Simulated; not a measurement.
# Ni2N2, a composed functional: a self-consistent calculation at fixed positions

Program: an electronic-structure code (development build), plane waves with its own PAW datasets. The cell is a known structure type with other elements put in, at an estimated volume. It was generated, and needn't be a real material.

## Input

Lengths are in Å, energies in eV and positions fractional. Keys for the starting density, mixing and convergence are left out.

```yaml
crystal:
  lattice:
    - [1.41842015, 2.456775, 0.0]
    - [-1.41842015, 2.456775, 0.0]
    - [0.0, 0.0, 4.60852739]
  atoms:
    - { symbol: Ni, position: [0.33333, 0.33334, 0.0], spin: 2.0 }
    - { symbol: Ni, position: [0.66666, 0.66667, 0.5], spin: -2.0 }
    - { symbol: "N", position: [0.33333, 0.33334, 0.385] }
    - { symbol: "N", position: [0.66666, 0.66667, 0.885] }
kpoints:
  mp_grid: { grid: [7, 7, 4], shift: [0, 0, 0] }
magnetization:
  spin_polarized: true
scf:
  occupations: { method: fermi_dirac }
hamiltonian:
  pseudopotentials: { kind: paw }
  xc: { exchange: pbe, correlation: pbe, exx: { coeff: 0.203 } }
basis:
  ecutwfc: 420
```

## Result

- Free energy: -12439.4852 eV per cell, -3109.8713 eV per atom (its zero depends on the PAW datasets)
- Energy extrapolated to zero smearing: -12439.4757 eV per cell
- Valence electrons: 46
- k-points at the start of the run: 28
- Spin: collinear
- Total spin moment of the cell: about -0.2 μB

Electrons near each atom are the smooth valence density's integral over a sphere (radii in Å: Ni 1.38, N 1.02). The spheres may overlap, only waves up to 11 Å⁻¹ are summed, and the values aren't ionic charges. The spin moments are the program's own, from other spheres that don't overlap.

| Atom | Electrons | Spin moment, μB |
|---|---|---|
| Ni 1 | 19.82 | 0.69 |
| Ni 2 | 19.82 | -0.83 |
| N 3 | 5.46 | -0.08 |
| N 4 | 5.45 | 0.03 |

Long-wave Fourier components of the smooth valence density, as its integral over the cell times exp(-iG·r), in electrons:

| h k l | d, Å | Re | Im |
|---|---|---|---|
| 0 1 0 | 2.457 | -14.9 | 0.00 |
| 1 1 0 | 2.457 | -14.9 | 0.00 |
| 1 0 0 | 2.457 | -14.9 | 0.00 |
| 0 0 2 | 2.304 | 23.9 | 5.15 |
| 0 1 1 | 2.168 | -2.74 | -16.2 |
| 0 1 -1 | 2.168 | 2.74 | -16.2 |
| 1 0 1 | 2.168 | -2.74 | -16.2 |
| 1 0 -1 | 2.168 | 2.74 | -16.2 |
| 1 1 1 | 2.168 | 2.74 | 16.2 |
| 1 1 -1 | 2.168 | -2.74 | 16.2 |
| 0 1 2 | 1.681 | -9.07 | -1.43 |
| 0 1 -2 | 1.681 | -9.08 | 1.42 |
| 1 0 2 | 1.681 | -9.07 | -1.43 |
| 1 0 -2 | 1.681 | -9.08 | 1.42 |

This state isn't known to be the ground state.
